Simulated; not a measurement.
# FeSe, B3LYP: a self-consistent calculation at fixed positions

Program: an electronic-structure code (development build), plane waves with its own PAW datasets. The cell is a known structure type with other elements put in, at an estimated volume. It was generated, and needn't be a real material.

## Input

Lengths are in Å, energies in eV and positions fractional. Keys for the starting density, mixing and convergence are left out.

```yaml
crystal:
  lattice:
    - [0.0, 2.739576, 2.739576]
    - [2.739576, 0.0, 2.739576]
    - [2.739576, 2.739576, 0.0]
  atoms:
    - { symbol: Fe, position: [0.0, 0.0, 0.0] }
    - { symbol: Se, position: [0.25, 0.25, 0.25] }
kpoints:
  mp_grid: { grid: [3, 3, 3], shift: [0, 0, 0] }
magnetization:
  spin_polarized: false
scf:
  occupations: { method: fermi_dirac, width: 0.0462 }
hamiltonian:
  pseudopotentials: { kind: paw }
  xc: b3lyp
basis:
  ecutwfc: 420
```

## Result

The hybrid ran on the mesh above. Its free energy and density were then corrected to a 6×6×6 mesh, by adding the change that a BLYP run showed between the two meshes.

- Free energy: -9963.9703 eV per cell, -4981.9851 eV per atom (its zero depends on the PAW datasets)
- Valence electrons: 32
- k-points at the start of the run: 4
- Spin: not polarised

Electrons near each atom are the smooth valence density's integral over a sphere (radii in Å: Fe 1.40, Se 1.40). The spheres may overlap, only waves up to 11 Å⁻¹ are summed, and the values aren't ionic charges.

| Atom | Electrons |
|---|---|
| Fe 1 | 15.72 |
| Se 2 | 15.26 |

Long-wave Fourier components of the smooth valence density, as the integral over the cell of the density times exp(-iG·r), in electrons:

| h k l | d, Å | Re | Im |
|---|---|---|---|
| 0 0 1 | 3.163 | 11.8 | -11.2 |
| 0 1 0 | 3.163 | 11.8 | -11.2 |
| 1 0 0 | 3.163 | 11.8 | -11.2 |
| 1 1 1 | 3.163 | 11.8 | 11.2 |
| 0 1 1 | 2.740 | 0.64 | 0.00 |
| 1 0 1 | 2.740 | 0.64 | 0.00 |
| 1 1 0 | 2.740 | 0.64 | 0.00 |
| 1 2 1 | 1.937 | 15.7 | 0.00 |
| 2 1 1 | 1.937 | 15.7 | 0.00 |
| 0 1 -1 | 1.937 | 15.7 | 0.00 |
| 1 0 -1 | 1.937 | 15.7 | 0.00 |
| 1 1 2 | 1.937 | 15.7 | 0.00 |
| 1 -1 0 | 1.937 | 15.7 | 0.00 |
| 1 2 2 | 1.652 | 6.79 | -6.26 |

A later search on this cell and these settings reached a state 153 meV per atom lower, so the state above isn't the ground state. Spin polarisation was switched off, and a magnetic state may lie much lower.
